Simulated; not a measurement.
# Cr2Na4F8, r2SCAN: a self-consistent calculation at fixed positions

Program: an electronic-structure code (development build), plane waves with its own PAW datasets. The cell is strained, with displaced atoms. It was generated, and needn't be a real material.

## Input

Lengths are in Å, energies in eV and positions fractional. Keys for the starting density, mixing and convergence are left out.

```yaml
crystal:
  lattice:
    - [3.337521, 0.112411, -0.005367]
    - [0.320614, 9.62849, 0.184985]
    - [-0.289858, 0.10015, 5.671899]
  atoms:
    - { symbol: Cr, position: [0.067894, 0.005278, 0.029046] }
    - { symbol: Cr, position: [0.978526, 0.494381, 0.484637] }
    - { symbol: Na, position: [0.446427, 0.180797, 0.399436] }
    - { symbol: Na, position: [0.447187, 0.678069, 0.090484] }
    - { symbol: Na, position: [0.436232, 0.793262, 0.577464] }
    - { symbol: Na, position: [0.498012, 0.332491, 0.955787] }
    - { symbol: F, position: [0.527192, 0.423047, 0.214431] }
    - { symbol: F, position: [0.435405, 0.960986, 0.272406] }
    - { symbol: F, position: [0.459287, 0.55643, 0.765236] }
    - { symbol: F, position: [0.540664, 0.057188, 0.754919] }
    - { symbol: F, position: [0.01547, 0.179106, 0.15421] }
    - { symbol: F, position: [0.989803, 0.706343, 0.355911] }
    - { symbol: F, position: [0.915206, 0.814066, 0.826886] }
    - { symbol: F, position: [0.968545, 0.316267, 0.606824] }
kpoints:
  mp_grid: { grid: [5, 2, 3], shift: [0.5, 0.0, 0.0] }
magnetization:
  spin_polarized: false
scf:
  occupations: { method: fermi_dirac, width: 0.0276 }
  lower_state_search: "off"
hamiltonian:
  pseudopotentials: { kind: paw }
  xc: r2scan
basis:
  ecutwfc: 500
```

## Result

- Free energy: -19204.8735 eV per cell, -1371.7767 eV per atom (its zero depends on the PAW datasets)
- Energy extrapolated to zero smearing: -19204.8465 eV per cell
- Valence electrons: 120
- k-points at the start of the run: 16
- Spin: not polarised

Electrons near each atom are the smooth valence density's integral over a sphere (radii in Å: Cr 1.40, Na 1.40, F 0.96). The spheres may overlap, only waves up to 11 Å⁻¹ are summed, and the values aren't ionic charges.

| Atom | Electrons |
|---|---|
| Cr 1 | 13.56 |
| Cr 2 | 13.21 |
| Na 3 | 8.61 |
| Na 4 | 8.37 |
| Na 5 | 8.52 |
| Na 6 | 9.03 |
| F 7 | 6.77 |
| F 8 | 6.78 |
| F 9 | 6.70 |
| F 10 | 6.69 |
| F 11 | 6.82 |
| F 12 | 6.75 |
| F 13 | 6.72 |
| F 14 | 6.77 |

Long-wave Fourier components of the smooth valence density, as its integral over the cell times exp(-iG·r), in electrons:

| h k l | d, Å | Re | Im |
|---|---|---|---|
| 0 1 0 | 9.607 | -0.49 | -1.20 |
| 0 0 1 | 5.668 | -0.38 | -6.79 |
| 0 1 1 | 4.967 | 10.3 | -3.99 |
| 0 2 0 | 4.803 | 3.43 | -0.34 |
| 0 1 -1 | 4.801 | 20.2 | 0.01 |
| 0 2 1 | 3.737 | -2.54 | -1.27 |
| 0 2 -1 | 3.596 | 11.7 | -0.88 |
| 1 0 0 | 3.327 | -7.70 | -7.49 |
| 1 1 0 | 3.213 | 3.36 | -5.46 |
| 0 3 0 | 3.202 | 4.02 | -11.0 |
| 1 -1 0 | 3.079 | -0.31 | -6.35 |
| 1 0 -1 | 2.940 | 0.76 | -0.81 |
| 1 1 -1 | 2.844 | 36.4 | 3.08 |
| 0 3 1 | 2.836 | 25.4 | -3.44 |

This state isn't known to be the ground state.
